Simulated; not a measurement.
# GdPd3B, PBE: a self-consistent calculation at fixed positions

Program: an electronic-structure code (development build), plane waves with its own PAW datasets. The cell is strained, with displaced atoms. It was generated, and needn't be a real material.

## Input

Lengths are in Å, energies in eV and positions fractional. Keys for the starting density, mixing and convergence are left out.

```yaml
crystal:
  lattice:
    - [4.110346, 0.041832, 0.063199]
    - [0.041832, 4.277445, 0.005931]
    - [0.063199, 0.005931, 4.141427]
  atoms:
    - { symbol: Gd, position: [0.001681, 0.034309, 0.966488] }
    - { symbol: Pd, position: [0.000859, 0.516844, 0.514323] }
    - { symbol: Pd, position: [0.486664, 0.99003, 0.499583] }
    - { symbol: Pd, position: [0.506864, 0.475051, 0.987465] }
    - { symbol: B, position: [0.516915, 0.510306, 0.499159] }
kpoints:
  mp_grid: { grid: [5, 4, 4], shift: [0.5, 0.0, 0.5] }
magnetization:
  spin_polarized: true
scf:
  occupations: { method: gaussian, width: 0.1526 }
hamiltonian:
  pseudopotentials: { kind: paw }
  xc: pbe
basis:
  ecutwfc: 420
```

## Result

- Free energy: -30408.8433 eV per cell, -6081.7687 eV per atom (its zero depends on the PAW datasets)
- Energy extrapolated to zero smearing: -30408.8259 eV per cell
- Valence electrons: 75
- k-points at the start of the run: 40
- Spin: collinear
- Total spin moment of the cell: about 7.1 μB

Electrons near each atom are the smooth valence density's integral over a sphere (radii in Å: Gd 1.40, Pd 1.40, B 1.15). The spheres may overlap, only waves up to 11 Å⁻¹ are summed, and the values aren't ionic charges. The spin moments are the program's own, from other spheres that don't overlap.

| Atom | Electrons | Spin moment, μB |
|---|---|---|
| Gd 1 | 15.88 | 6.88 |
| Pd 2 | 17.71 | 0.01 |
| Pd 3 | 17.63 | 0.01 |
| Pd 4 | 17.69 | 0.01 |
| B 5 | 3.42 | 0.00 |

Long-wave Fourier components of the smooth valence density, as its integral over the cell times exp(-iG·r), in electrons:

| h k l | d, Å | Re | Im |
|---|---|---|---|
| 0 1 0 | 4.277 | -3.20 | -2.55 |
| 0 0 1 | 4.140 | -3.38 | 5.10 |
| 1 0 0 | 4.108 | -3.02 | -0.57 |
| 1 1 0 | 2.993 | -0.08 | -1.69 |
| 0 1 1 | 2.978 | 0.20 | -5.88 |
| 0 1 -1 | 2.971 | -0.80 | -6.18 |
| 1 0 1 | 2.962 | -0.10 | 3.59 |
| 1 -1 0 | 2.934 | -0.34 | -1.66 |
| 1 0 -1 | 2.873 | -0.14 | -1.03 |
| 1 1 1 | 2.453 | 36.0 | 1.41 |
| 1 -1 1 | 2.417 | 35.1 | 2.59 |
| 1 1 -1 | 2.398 | 34.7 | -1.85 |
| 1 -1 -1 | 2.371 | 34.6 | -0.64 |
| 0 2 0 | 2.138 | 30.8 | -1.26 |

This state isn't known to be the ground state.
